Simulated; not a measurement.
# Pd2Nb, BLYP: a self-consistent calculation at fixed positions

Program: an electronic-structure code (development build), plane waves with its own PAW datasets. The cell is a known structure type with other elements put in, then strained and with its atoms displaced. It was generated, and needn't be a real material.

## Input

Lengths are in Å, energies in eV and positions fractional. Keys for the starting density, mixing and convergence are left out.

```yaml
crystal:
  lattice:
    - [4.305154, -0.097942, 0.024264]
    - [-2.237398, 3.81009, -0.04674]
    - [0.014316, -0.023578, 2.535435]
  atoms:
    - { symbol: Pd, position: [0.320179, 0.66215, 0.514908] }
    - { symbol: Pd, position: [0.597141, 0.279882, 0.583314] }
    - { symbol: Nb, position: [0.027064, 0.05463, 0.992735] }
kpoints:
  mp_grid: { grid: [5, 5, 7], shift: [0.5, 0.5, 0.5] }
magnetization:
  spin_polarized: false
scf:
  occupations: { method: fermi_dirac }
  lower_state_search: "off"
hamiltonian:
  pseudopotentials: { kind: paw }
  xc: blyp
basis:
  ecutwfc: 420
```

## Result

- Free energy: -18538.3682 eV per cell, -6179.4561 eV per atom (its zero depends on the PAW datasets)
- Energy extrapolated to zero smearing: -18538.3300 eV per cell
- Valence electrons: 49
- k-points at the start of the run: 88
- Spin: not polarised

Electrons near each atom are the smooth valence density's integral over a sphere (radii in Å: Pd 1.40, Nb 1.40). The spheres may overlap, only waves up to 11 Å⁻¹ are summed, and the values aren't ionic charges.

| Atom | Electrons |
|---|---|
| Pd 1 | 17.97 |
| Pd 2 | 18.09 |
| Nb 3 | 11.95 |

Long-wave Fourier components of the smooth valence density, as its integral over the cell times exp(-iG·r), in electrons:

| h k l | d, Å | Re | Im |
|---|---|---|---|
| 1 -1 0 | 3.808 | -4.60 | 0.47 |
| 0 1 0 | 3.758 | -1.67 | -4.63 |
| 1 0 0 | 3.663 | -8.46 | -5.85 |
| 0 0 1 | 2.535 | -13.2 | 6.20 |
| 1 -2 0 | 2.209 | 20.7 | 0.48 |
| 2 -1 0 | 2.151 | 19.5 | 5.36 |
| 1 -1 1 | 2.129 | 14.3 | -1.54 |
| 1 1 0 | 2.123 | 17.4 | 4.47 |
| 0 1 -1 | 2.119 | 5.94 | -0.41 |
| 1 -1 -1 | 2.092 | 8.06 | 2.17 |
| 1 0 1 | 2.085 | 11.3 | -0.85 |
| 1 0 -1 | 2.084 | 14.3 | 5.85 |
| 0 1 1 | 2.084 | 12.4 | -2.24 |
| 2 -2 0 | 1.904 | -4.11 | 0.04 |

This state isn't known to be the ground state.
